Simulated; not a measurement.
# Si4Nd2Ru2, PBE: a self-consistent calculation at fixed positions

Program: an electronic-structure code (development build), plane waves with its own PAW datasets. The cell matches entry 2020236 of the Crystallography Open Database, at 1.034 times its volume per atom.

## Input

Lengths are in Å, energies in eV and positions fractional. Keys for the starting density, mixing and convergence are left out.

```yaml
crystal:
  lattice:
    - [4.51149152, 0.0, 0.0]
    - [0.0, 4.08996736, 0.0]
    - [-1.7653258, 0.0, 8.14429373]
  atoms:
    - { symbol: Si, position: [0.03642, 0.25, 0.09074] }
    - { symbol: Si, position: [0.96358, 0.75, 0.90926] }
    - { symbol: Si, position: [0.66571, 0.25, 0.49133] }
    - { symbol: Si, position: [0.33429, 0.75, 0.50867] }
    - { symbol: Nd, position: [0.41301, 0.25, 0.79904] }
    - { symbol: Nd, position: [0.58699, 0.75, 0.20096] }
    - { symbol: Ru, position: [0.11787, 0.25, 0.38695] }
    - { symbol: Ru, position: [0.88213, 0.75, 0.61305] }
kpoints:
  mp_grid: { grid: [4, 5, 3], shift: [0.5, 0.0, 0.0] }
magnetization:
  spin_polarized: true
scf:
  occupations: { method: fermi_dirac }
hamiltonian:
  pseudopotentials: { kind: paw }
  xc: pbe
basis:
  ecutwfc: 420
```

## Result

- Free energy: -28969.0128 eV per cell, -3621.1266 eV per atom (its zero depends on the PAW datasets)
- Energy extrapolated to zero smearing: -28968.8885 eV per cell
- Valence electrons: 76
- k-points at the start of the run: 18
- Spin: collinear
- Total spin moment of the cell: about 6.7 μB

Electrons near each atom are the smooth valence density's integral over a sphere (radii in Å: Si 1.40, Nd 1.40, Ru 1.40). The spheres may overlap, only waves up to 11 Å⁻¹ are summed, and the values aren't ionic charges. The spin moments are the program's own, from other spheres that don't overlap.

| Atom | Electrons | Spin moment, μB |
|---|---|---|
| Si 1 | 3.43 | -0.01 |
| Si 2 | 3.43 | -0.01 |
| Si 3 | 3.95 | 0.00 |
| Si 4 | 3.95 | 0.00 |
| Nd 5 | 11.55 | 3.19 |
| Nd 6 | 11.55 | 3.19 |
| Ru 7 | 15.47 | -0.01 |
| Ru 8 | 15.47 | -0.01 |

Long-wave Fourier components of the smooth valence density, as its integral over the cell times exp(-iG·r), in electrons:

| h k l | d, Å | Re | Im |
|---|---|---|---|
| 0 0 1 | 8.144 | -16.1 | 0.00 |
| 1 0 0 | 4.409 | 4.42 | 0.00 |
| 1 0 -1 | 4.275 | -10.9 | 0.00 |
| 0 0 2 | 4.072 | -5.36 | 0.00 |
| 0 1 1 | 3.655 | -1.32 | 0.00 |
| 0 1 -1 | 3.655 | 1.32 | 0.00 |
| 1 0 1 | 3.573 | -14.5 | 0.00 |
| 1 0 -2 | 3.368 | -5.38 | 0.00 |
| 1 1 0 | 2.998 | -18.5 | 0.00 |
| 1 -1 0 | 2.998 | 18.5 | 0.00 |
| 1 1 -1 | 2.955 | 26.3 | 0.00 |
| 1 -1 -1 | 2.955 | -26.3 | 0.00 |
| 0 1 2 | 2.886 | 24.0 | 0.00 |
| 0 1 -2 | 2.886 | -24.0 | 0.00 |

This state isn't known to be the ground state. An open f shell has many self-consistent states, and a run often ends in a higher one.
